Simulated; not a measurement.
# Ga4N4, PBE: a self-consistent calculation at fixed positions

Program: an electronic-structure code (development build), plane waves with its own PAW datasets. The cell is strained, with displaced atoms. It was generated, and needn't be a real material.

## Input

Lengths are in Å, energies in eV and positions fractional. Keys for the starting density, mixing and convergence are left out.

```yaml
crystal:
  lattice:
    - [4.878166, 2.880531, -0.042127]
    - [-1.6117, 2.855667, -0.018839]
    - [-0.018915, -0.046261, 5.212403]
  atoms:
    - { symbol: Ga, position: [0.167573, 0.521, 0.004223] }
    - { symbol: Ga, position: [0.668444, 0.995302, 0.006738] }
    - { symbol: Ga, position: [0.331657, 0.997994, 0.500648] }
    - { symbol: Ga, position: [0.840852, 0.502186, 0.473919] }
    - { symbol: "N", position: [0.168856, 0.504463, 0.395159] }
    - { symbol: "N", position: [0.664671, 0.999416, 0.389641] }
    - { symbol: "N", position: [0.318369, 0.026051, 0.873876] }
    - { symbol: "N", position: [0.844434, 0.509631, 0.880478] }
kpoints:
  mp_grid: { grid: [3, 6, 4], shift: [0.0, 0.5, 0.5] }
magnetization:
  spin_polarized: false
scf:
  occupations: { method: fermi_dirac }
  lower_state_search: "off"
hamiltonian:
  pseudopotentials: { kind: paw }
  xc: pbe
basis:
  ecutwfc: 420
```

## Result

- Free energy: -16671.1754 eV per cell, -2083.8969 eV per atom (its zero depends on the PAW datasets)
- Energy extrapolated to zero smearing: -16671.1754 eV per cell
- Valence electrons: 72
- k-points at the start of the run: 36
- Spin: not polarised

Electrons near each atom are the smooth valence density's integral over a sphere (radii in Å: Ga 1.40, N 1.02). The spheres may overlap, only waves up to 11 Å⁻¹ are summed, and the values aren't ionic charges.

| Atom | Electrons |
|---|---|
| Ga 1 | 12.75 |
| Ga 2 | 12.48 |
| Ga 3 | 12.80 |
| Ga 4 | 12.71 |
| N 5 | 4.99 |
| N 6 | 4.95 |
| N 7 | 4.93 |
| N 8 | 4.89 |

Long-wave Fourier components of the smooth valence density, as its integral over the cell times exp(-iG·r), in electrons:

| h k l | d, Å | Re | Im |
|---|---|---|---|
| 1 0 0 | 5.664 | 1.18 | -0.73 |
| 0 0 1 | 5.212 | -0.39 | -1.84 |
| 1 0 -1 | 3.864 | -1.82 | 0.79 |
| 1 0 1 | 3.807 | 2.06 | 0.07 |
| 0 1 0 | 3.278 | 0.04 | 1.50 |
| 1 1 0 | 2.861 | -24.2 | 1.07 |
| 2 0 0 | 2.832 | -24.0 | 0.26 |
| 1 -1 0 | 2.814 | -24.3 | -0.62 |
| 0 1 -1 | 2.789 | -0.46 | -0.46 |
| 0 1 1 | 2.761 | 0.28 | 2.16 |
| 0 0 2 | 2.606 | 34.4 | 13.6 |
| 1 1 -1 | 2.527 | -5.12 | 20.7 |
| 2 0 -1 | 2.504 | 5.26 | -21.3 |
| 1 1 1 | 2.490 | 6.76 | 21.4 |

This state isn't known to be the ground state.
